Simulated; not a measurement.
# Ba2CaOsO6, a composed functional: a self-consistent calculation at fixed positions

Program: an electronic-structure code (development build), plane waves with its own PAW datasets. The cell is strained, with displaced atoms. It was generated, and needn't be a real material.

## Input

Lengths are in Å, energies in eV and positions fractional. Keys for the starting density, mixing and convergence are left out.

```yaml
crystal:
  lattice:
    - [0.108533, 4.151412, 4.311824]
    - [4.357071, 0.075808, 4.344549]
    - [4.258453, 4.085519, 0.174426]
  atoms:
    - { symbol: Ba, position: [0.2481, 0.239933, 0.256871] }
    - { symbol: Ba, position: [0.739521, 0.752049, 0.750132] }
    - { symbol: Ca, position: [0.492606, 0.509885, 0.49504] }
    - { symbol: Os, position: [0.997785, 0.003968, 0.994235] }
    - { symbol: O, position: [0.763425, 0.232632, 0.23165] }
    - { symbol: O, position: [0.225396, 0.773658, 0.247408] }
    - { symbol: O, position: [0.240874, 0.758817, 0.774106] }
    - { symbol: O, position: [0.767304, 0.250363, 0.753516] }
    - { symbol: O, position: [0.233909, 0.233135, 0.763477] }
    - { symbol: O, position: [0.755531, 0.768123, 0.243005] }
kpoints:
  mp_grid: { grid: [2, 2, 2], shift: [0, 0, 0] }
magnetization:
  spin_polarized: false
scf:
  occupations: { method: fermi_dirac, width: 0.0113 }
hamiltonian:
  pseudopotentials: { kind: paw }
  xc: { preset: r2scan0, exx: 0.324 }
basis:
  ecutwfc: 500
```

## Result

The hybrid ran on the mesh above. Its free energy and density were then corrected to a 4×4×4 mesh, by adding the change that an r2SCAN run showed between the two meshes.

- Free energy: -28558.6516 eV per cell, -2855.8652 eV per atom (its zero depends on the PAW datasets)
- Valence electrons: 82
- k-points at the start of the run: 8
- Spin: not polarised

Electrons near each atom are the smooth valence density's integral over a sphere (radii in Å: Ba 1.40, Ca 1.40, Os 1.40, O 0.95). The spheres may overlap, only waves up to 11 Å⁻¹ are summed, and the values aren't ionic charges.

| Atom | Electrons |
|---|---|
| Ba 1 | 7.32 |
| Ba 2 | 7.32 |
| Ca 3 | 8.90 |
| Os 4 | 15.28 |
| O 5 | 5.72 |
| O 6 | 5.76 |
| O 7 | 5.72 |
| O 8 | 5.75 |
| O 9 | 5.73 |
| O 10 | 5.71 |

Long-wave Fourier components of the smooth valence density, as its integral over the cell times exp(-iG·r), in electrons:

| h k l | d, Å | Re | Im |
|---|---|---|---|
| 1 1 1 | 4.973 | 8.51 | 0.13 |
| 0 1 0 | 4.852 | 8.00 | 0.16 |
| 1 0 0 | 4.811 | 7.21 | -0.15 |
| 0 0 1 | 4.708 | 6.57 | 0.11 |
| 0 1 1 | 4.250 | 18.3 | -1.32 |
| 1 1 0 | 4.235 | 18.2 | -1.68 |
| 1 0 1 | 4.079 | 18.2 | 0.52 |
| 1 2 1 | 3.076 | 13.0 | -1.25 |
| 2 1 1 | 2.989 | 12.4 | 0.99 |
| 1 1 2 | 2.944 | 11.9 | 1.55 |
| 1 -1 0 | 2.941 | 12.1 | 0.86 |
| 1 0 -1 | 2.929 | 11.7 | 0.01 |
| 0 1 -1 | 2.889 | 11.3 | 0.17 |
| 2 2 1 | 2.606 | 2.57 | -0.10 |

This state isn't known to be the ground state.
